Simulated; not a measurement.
# Hf, r2SCAN: a self-consistent calculation at fixed positions

Program: an electronic-structure code (development build), plane waves with its own PAW datasets. The system is an isolated atom, molecule or cluster in a periodic box.

## Input

Lengths are in Å, energies in eV and positions fractional. Keys for the starting density, mixing and convergence are left out.

```yaml
crystal:
  lattice:
    - [8.750093, 0.0, 0.0]
    - [0.0, 8.550507, 0.0]
    - [0.0, 0.0, 8.351858]
  atoms:
    - { symbol: Hf, position: [0.5, 0.5, 0.5], spin: 2.0 }
kpoints:
  mp_grid: { grid: [1, 1, 1], shift: [0.0, 0.0, 0.0] }
magnetization:
  spin_polarized: true
scf:
  occupations: { method: fermi_dirac, width: 0.0333 }
hamiltonian:
  pseudopotentials: { kind: paw }
  xc: r2scan
basis:
  ecutwfc: 500
```

## Result

- Free energy: -15726.7828 eV per cell, -15726.7828 eV per atom (its zero depends on the PAW datasets)
- Energy extrapolated to zero smearing: -15726.7828 eV per cell
- Valence electrons: 26
- k-points at the start of the run: 1
- Spin: collinear
- Total spin moment of the cell: about 2.0 μB

Electrons near each atom are the smooth valence density's integral over a sphere (radii in Å: Hf 1.40). The spheres may overlap, only waves up to 11 Å⁻¹ are summed, and the values aren't ionic charges. The spin moments are the program's own, from other spheres that don't overlap.

| Atom | Electrons | Spin moment, μB |
|---|---|---|
| Hf 1 | 23.68 | 2.00 |

Long-wave Fourier components of the smooth valence density, as its integral over the cell times exp(-iG·r), in electrons:

| h k l | d, Å | Re | Im |
|---|---|---|---|
| 1 0 0 | 8.750 | -24.4 | 0.00 |
| 0 1 0 | 8.550 | -24.3 | 0.00 |
| 0 0 1 | 8.352 | -24.3 | 0.00 |
| 1 1 0 | 6.115 | 23.0 | 0.00 |
| 1 -1 0 | 6.115 | 23.0 | 0.00 |
| 1 0 1 | 6.042 | 22.9 | 0.00 |
| 1 0 -1 | 6.042 | 22.9 | 0.00 |
| 0 1 1 | 5.975 | 22.9 | 0.00 |
| 0 1 -1 | 5.975 | 22.9 | 0.00 |
| 1 1 1 | 4.934 | -21.7 | 0.00 |
| 1 1 -1 | 4.934 | -21.7 | 0.00 |
| 1 -1 1 | 4.934 | -21.7 | 0.00 |
| 1 -1 -1 | 4.934 | -21.7 | 0.00 |
| 2 0 0 | 4.375 | 21.0 | 0.00 |

This state isn't known to be the ground state.
